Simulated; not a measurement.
# B4Ag4O4H4, a composed functional: a self-consistent calculation at fixed positions

Program: an electronic-structure code (development build), plane waves with its own PAW datasets. The cell is a known structure type with other elements put in, at an estimated volume, with no exact symmetry. It was generated, and needn't be a real material.

## Input

Lengths are in Å, energies in eV and positions fractional. Keys for the starting density, mixing and convergence are left out.

```yaml
crystal:
  lattice:
    - [5.53472479, -0.00209659, -0.00075575]
    - [-0.00252119, 6.65581037, 0.00621766]
    - [-2.06213037, 0.005339, 4.87419874]
  atoms:
    - { symbol: B, position: [0.369073, 0.400663, 0.744026] }
    - { symbol: B, position: [0.11797, 0.880217, 0.246884] }
    - { symbol: B, position: [0.652299, 0.612569, 0.28628] }
    - { symbol: B, position: [0.863007, 0.116343, 0.733379] }
    - { symbol: Ag, position: [0.249437, 0.119489, 0.976299] }
    - { symbol: Ag, position: [0.232418, 0.619864, 0.011409] }
    - { symbol: Ag, position: [0.745458, 0.884092, 0.024852] }
    - { symbol: Ag, position: [0.756088, 0.373233, 0.992219] }
    - { symbol: O, position: [0.157125, 0.346847, 0.169145] }
    - { symbol: O, position: [0.326071, 0.855122, 0.804176] }
    - { symbol: O, position: [0.836688, 0.638257, 0.812182] }
    - { symbol: O, position: [0.65184, 0.135883, 0.18631] }
    - { symbol: H, position: [0.210345, 0.369382, 0.400714] }
    - { symbol: H, position: [0.297594, 0.860001, 0.631224] }
    - { symbol: H, position: [0.783908, 0.627215, 0.617423] }
    - { symbol: H, position: [0.708589, 0.125319, 0.387502] }
kpoints:
  mp_grid: { grid: [4, 3, 4], shift: [0.5, 0.5, 0.5] }
magnetization:
  spin_polarized: false
scf:
  occupations: { method: cold, width: 0.0914 }
  lower_state_search: "off"
hamiltonian:
  pseudopotentials: { kind: paw }
  xc:
    exchange: { pbe: { weight: 1.0, kappa: 1.152, mu: 0.1971 } }
    correlation: lda
basis:
  ecutwfc: 420
```

## Result

- Free energy: -33499.6316 eV per cell, -2093.7270 eV per atom (its zero depends on the PAW datasets)
- Energy extrapolated to zero smearing: -33499.6320 eV per cell
- Valence electrons: 116
- k-points at the start of the run: 24
- Spin: not polarised

Electrons near each atom are the smooth valence density's integral over a sphere (radii in Å: B 1.15, Ag 1.40, O 0.95, H 0.66). The spheres may overlap, only waves up to 11 Å⁻¹ are summed, and the values aren't ionic charges.

| Atom | Electrons |
|---|---|
| B 1 | 2.50 |
| B 2 | 2.59 |
| B 3 | 2.37 |
| B 4 | 2.52 |
| Ag 5 | 18.59 |
| Ag 6 | 18.49 |
| Ag 7 | 18.53 |
| Ag 8 | 18.52 |
| O 9 | 5.80 |
| O 10 | 6.00 |
| O 11 | 5.91 |
| O 12 | 5.92 |
| H 13 | 0.75 |
| H 14 | 1.38 |
| H 15 | 1.14 |
| H 16 | 1.05 |

Long-wave Fourier components of the smooth valence density, as its integral over the cell times exp(-iG·r), in electrons:

| h k l | d, Å | Re | Im |
|---|---|---|---|
| 0 1 0 | 6.656 | 0.83 | -0.69 |
| 1 0 0 | 5.097 | 2.39 | 0.18 |
| 0 0 1 | 4.874 | 68.8 | 0.10 |
| 1 0 -1 | 4.508 | -0.88 | -0.80 |
| 1 1 0 | 4.047 | -4.50 | 0.96 |
| 1 -1 0 | 4.047 | -5.75 | -0.29 |
| 0 1 1 | 3.936 | -6.25 | -2.02 |
| 0 1 -1 | 3.929 | 7.29 | -0.77 |
| 1 -1 -1 | 3.735 | -15.7 | 0.32 |
| 1 1 -1 | 3.729 | -15.3 | 0.30 |
| 0 2 0 | 3.328 | -0.43 | -0.41 |
| 1 0 1 | 2.989 | 4.86 | -0.39 |
| 1 2 0 | 2.787 | -28.5 | -0.07 |
| 1 -2 0 | 2.787 | 27.5 | 1.32 |

This state isn't known to be the ground state.
